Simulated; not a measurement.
# Cr4O8H4F, a composed functional +U: a self-consistent calculation at fixed positions

Program: an electronic-structure code (development build), plane waves with its own PAW datasets. The cell is a crystal's, with a point defect. It was generated, and needn't be a real material.

## Input

Lengths are in Å, energies in eV and positions fractional. Keys for the starting density, mixing and convergence are left out.

```yaml
crystal:
  lattice:
    - [4.955973, 0.063881, -0.037524]
    - [0.033613, 4.386669, 3.011963]
    - [-0.079263, -4.374207, 2.993863]
  atoms:
    - { symbol: Cr, position: [0.988148, 0.635486, 0.352016], spin: 3.0 }
    - { symbol: Cr, position: [0.025746, 0.118832, 0.855245], spin: 3.0 }
    - { symbol: Cr, position: [0.508503, 0.110537, 0.364221], spin: 3.0 }
    - { symbol: Cr, position: [0.494092, 0.623627, 0.87758], spin: 3.0 }
    - { symbol: O, position: [0.372561, 0.738292, 0.225761], spin: 0.0 }
    - { symbol: O, position: [0.360779, 0.250907, 0.760854], spin: 0.0 }
    - { symbol: O, position: [0.842578, 0.500994, 0.010298], spin: 0.0 }
    - { symbol: O, position: [0.835274, 0.009747, 0.51862], spin: 0.0 }
    - { symbol: O, position: [0.640254, 0.514608, 0.49263], spin: 0.0 }
    - { symbol: O, position: [0.623659, 0.998839, 0.99646], spin: 0.0 }
    - { symbol: O, position: [0.147793, 0.2313, 0.27657], spin: 0.0 }
    - { symbol: O, position: [0.124684, 0.73985, 0.771532], spin: 0.0 }
    - { symbol: H, position: [0.454574, 0.615532, 0.403567], spin: 0.0 }
    - { symbol: H, position: [0.47199, 0.125654, 0.871762], spin: 0.0 }
    - { symbol: H, position: [0.952223, 0.127004, 0.346283], spin: 0.0 }
    - { symbol: H, position: [0.968743, 0.646783, 0.827178], spin: 0.0 }
    - { symbol: F, position: [0.135643, 0.949884, 0.107046], spin: 0.0 }
kpoints:
  mp_grid: { grid: [4, 4, 4], shift: [0.0, 0.0, 0.5] }
magnetization:
  spin_polarized: true
scf:
  occupations: { method: fermi_dirac }
hamiltonian:
  pseudopotentials: { kind: paw }
  xc: { exchange: r2scan, correlation: pbe }
  hubbard:
    projectors: all-electron-ortho-atomic
    sites: [{ species: Cr, l: d, u_eff: 3.96 }]
basis:
  ecutwfc: 500
```

## Result

- Free energy: -18940.9285 eV per cell, -1114.1723 eV per atom (its zero depends on the PAW datasets)
- Energy extrapolated to zero smearing: -18940.9268 eV per cell
- Valence electrons: 115
- k-points at the start of the run: 32
- Spin: collinear
- Total spin moment of the cell: about 13.0 μB

Electrons near each atom are the smooth valence density's integral over a sphere (radii in Å: Cr 1.40, O 0.95, H 0.66, F 0.96). The spheres may overlap, only waves up to 11 Å⁻¹ are summed, and the values aren't ionic charges. The spin moments are the program's own, from other spheres that don't overlap.

| Atom | Electrons | Spin moment, μB |
|---|---|---|
| Cr 1 | 13.72 | 2.60 |
| Cr 2 | 13.96 | 2.46 |
| Cr 3 | 13.94 | 2.48 |
| Cr 4 | 14.07 | 2.38 |
| O 5 | 5.90 | -0.03 |
| O 6 | 5.90 | -0.02 |
| O 7 | 5.84 | -0.04 |
| O 8 | 5.86 | -0.02 |
| O 9 | 5.81 | -0.03 |
| O 10 | 5.84 | -0.03 |
| O 11 | 5.94 | 0.14 |
| O 12 | 6.00 | -0.01 |
| H 13 | 0.71 | 0.01 |
| H 14 | 0.82 | 0.01 |
| H 15 | 0.66 | 0.01 |
| H 16 | 0.94 | 0.01 |
| F 17 | 7.07 | 0.34 |

Long-wave Fourier components of the smooth valence density, as its integral over the cell times exp(-iG·r), in electrons:

| h k l | d, Å | Re | Im |
|---|---|---|---|
| 0 1 0 | 4.963 | 7.26 | 3.93 |
| 1 0 0 | 4.954 | 2.16 | -4.36 |
| 0 0 1 | 4.943 | 6.75 | -4.34 |
| 0 1 -1 | 4.379 | -0.38 | 6.46 |
| 1 0 -1 | 3.547 | 1.80 | -5.46 |
| 1 1 0 | 3.510 | 3.08 | -3.79 |
| 1 -1 0 | 3.503 | 3.90 | -6.52 |
| 1 0 1 | 3.453 | 1.13 | -7.36 |
| 1 1 -1 | 3.324 | 5.52 | -35.2 |
| 1 -1 1 | 3.240 | -4.04 | 28.4 |
| 0 1 1 | 3.003 | 5.15 | 1.10 |
| 0 2 -1 | 2.630 | 2.13 | 5.36 |
| 0 1 -2 | 2.621 | -2.27 | 4.89 |
| 1 -1 -1 | 2.585 | 14.9 | -8.02 |

This state isn't known to be the ground state.
